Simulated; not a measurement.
# Al2HgS4, r2SCAN: a self-consistent calculation at fixed positions

Program: an electronic-structure code (development build), plane waves with its own PAW datasets. The cell is strained, with displaced atoms. It was generated, and needn't be a real material.

## Input

Lengths are in Å, energies in eV and positions fractional. Keys for the starting density, mixing and convergence are left out.

```yaml
crystal:
  lattice:
    - [0.017409, 5.15446, 0.028991]
    - [5.563215, 0.017409, 0.046124]
    - [2.747197, 2.558835, -5.006529]
  atoms:
    - { symbol: Al, position: [0.48155, 0.498174, 0.014759] }
    - { symbol: Hg, position: [0.980166, 0.001811, 0.013341] }
    - { symbol: Al, position: [0.759892, 0.2506, 0.502815] }
    - { symbol: S, position: [0.389183, 0.402618, 0.744245] }
    - { symbol: S, position: [0.596482, 0.150332, 0.261885] }
    - { symbol: S, position: [0.882239, 0.857493, 0.738897] }
    - { symbol: S, position: [0.124743, 0.602348, 0.266983] }
kpoints:
  mp_grid: { grid: [4, 4, 4], shift: [0.0, 0.5, 0.5] }
magnetization:
  spin_polarized: false
scf:
  occupations: { method: methfessel_paxton, width: 0.1075 }
  lower_state_search: "off"
hamiltonian:
  pseudopotentials: { kind: paw }
  xc: r2scan
basis:
  ecutwfc: 500
```

## Result

- Free energy: -18538.1328 eV per cell, -2648.3047 eV per atom (its zero depends on the PAW datasets)
- Energy extrapolated to zero smearing: -18538.1328 eV per cell
- Valence electrons: 50
- k-points at the start of the run: 32
- Spin: not polarised

Electrons near each atom are the smooth valence density's integral over a sphere (radii in Å: Al 1.40, Hg 1.40, S 1.32). The spheres may overlap, only waves up to 11 Å⁻¹ are summed, and the values aren't ionic charges.

| Atom | Electrons |
|---|---|
| Al 1 | 2.74 |
| Hg 2 | 18.82 |
| Al 3 | 2.46 |
| S 4 | 5.52 |
| S 5 | 5.62 |
| S 6 | 5.50 |
| S 7 | 5.62 |

Long-wave Fourier components of the smooth valence density, as the integral over the cell of the density times exp(-iG·r), in electrons:

| h k l | d, Å | Re | Im |
|---|---|---|---|
| 0 0 1 | 5.043 | 15.2 | -1.46 |
| 0 1 0 | 4.906 | 13.1 | -1.68 |
| 0 1 1 | 4.837 | 13.1 | -0.11 |
| 1 0 0 | 4.610 | 14.0 | 2.70 |
| 1 0 1 | 4.569 | 13.6 | -0.27 |
| 1 1 1 | 3.793 | 14.7 | 0.84 |
| 1 -1 0 | 3.769 | 14.5 | 1.18 |
| 1 1 0 | 3.060 | 13.7 | 12.4 |
| 1 -1 1 | 3.024 | 13.4 | 11.3 |
| 1 -1 -1 | 3.014 | 13.7 | -7.73 |
| 1 1 2 | 3.003 | 12.9 | -11.3 |
| 0 1 -1 | 2.899 | 12.8 | 0.89 |
| 0 1 2 | 2.856 | 12.6 | -2.51 |
| 1 0 -1 | 2.830 | 11.6 | 2.00 |

This state isn't known to be the ground state.
